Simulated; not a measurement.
# LiGaC4N4, r2SCAN: a self-consistent calculation at fixed positions

Program: an electronic-structure code (development build), plane waves with its own PAW datasets. The cell is a known structure type with other elements put in, at an estimated volume. It was generated, and needn't be a real material.

## Input

Lengths are in Å, energies in eV and positions fractional. Keys for the starting density, mixing and convergence are left out.

```yaml
crystal:
  lattice:
    - [5.75386, 0.0, 0.0]
    - [0.0, 5.75386, 0.0]
    - [0.0, 0.0, 5.75386]
  atoms:
    - { symbol: Li, position: [0.5, 0.5, 0.5] }
    - { symbol: Ga, position: [0.0, 0.0, 0.0] }
    - { symbol: C, position: [0.83314, 0.16686, 0.16686] }
    - { symbol: C, position: [0.16686, 0.16686, 0.83314] }
    - { symbol: C, position: [0.16686, 0.83314, 0.16686] }
    - { symbol: C, position: [0.83314, 0.83314, 0.83314] }
    - { symbol: "N", position: [0.7129, 0.2871, 0.2871] }
    - { symbol: "N", position: [0.2871, 0.2871, 0.7129] }
    - { symbol: "N", position: [0.2871, 0.7129, 0.2871] }
    - { symbol: "N", position: [0.7129, 0.7129, 0.7129] }
kpoints:
  mp_grid: { grid: [3, 3, 3], shift: [0.0, 0.0, 0.0] }
magnetization:
  spin_polarized: false
scf:
  occupations: { method: fermi_dirac, width: 0.0214 }
  lower_state_search: "off"
hamiltonian:
  pseudopotentials: { kind: paw }
  xc: r2scan
basis:
  ecutwfc: 500
```

## Result

- Free energy: -6535.8197 eV per cell, -653.5820 eV per atom (its zero depends on the PAW datasets)
- Energy extrapolated to zero smearing: -6535.8197 eV per cell
- Valence electrons: 52
- k-points at the start of the run: 4
- Spin: not polarised

Electrons near each atom are the smooth valence density's integral over a sphere (radii in Å: Li 1.40, Ga 1.40, C 1.06, N 1.02). The spheres may overlap, only waves up to 11 Å⁻¹ are summed, and the values aren't ionic charges.

| Atom | Electrons |
|---|---|
| Li 1 | 2.89 |
| Ga 2 | 14.94 |
| C 3 | 4.78 |
| C 4 | 4.78 |
| C 5 | 4.78 |
| C 6 | 4.78 |
| N 7 | 5.18 |
| N 8 | 5.18 |
| N 9 | 5.18 |
| N 10 | 5.18 |

Long-wave Fourier components of the smooth valence density, as its integral over the cell times exp(-iG·r), in electrons:

| h k l | d, Å | Re | Im |
|---|---|---|---|
| 0 0 1 | 5.754 | 11.5 | 0.00 |
| 0 1 0 | 5.754 | 11.5 | 0.00 |
| 1 0 0 | 5.754 | 11.5 | 0.00 |
| 0 1 1 | 4.069 | 16.3 | 0.00 |
| 0 1 -1 | 4.069 | 16.3 | 0.00 |
| 1 0 1 | 4.069 | 16.3 | 0.00 |
| 1 0 -1 | 4.069 | 16.3 | 0.00 |
| 1 1 0 | 4.069 | 16.3 | 0.00 |
| 1 -1 0 | 4.069 | 16.3 | 0.00 |
| 1 1 1 | 3.322 | 8.74 | -19.9 |
| 1 1 -1 | 3.322 | 8.74 | 19.9 |
| 1 -1 1 | 3.322 | 8.74 | 19.9 |
| 1 -1 -1 | 3.322 | 8.74 | -19.9 |
| 0 0 2 | 2.877 | -5.00 | 0.00 |

This state isn't known to be the ground state.
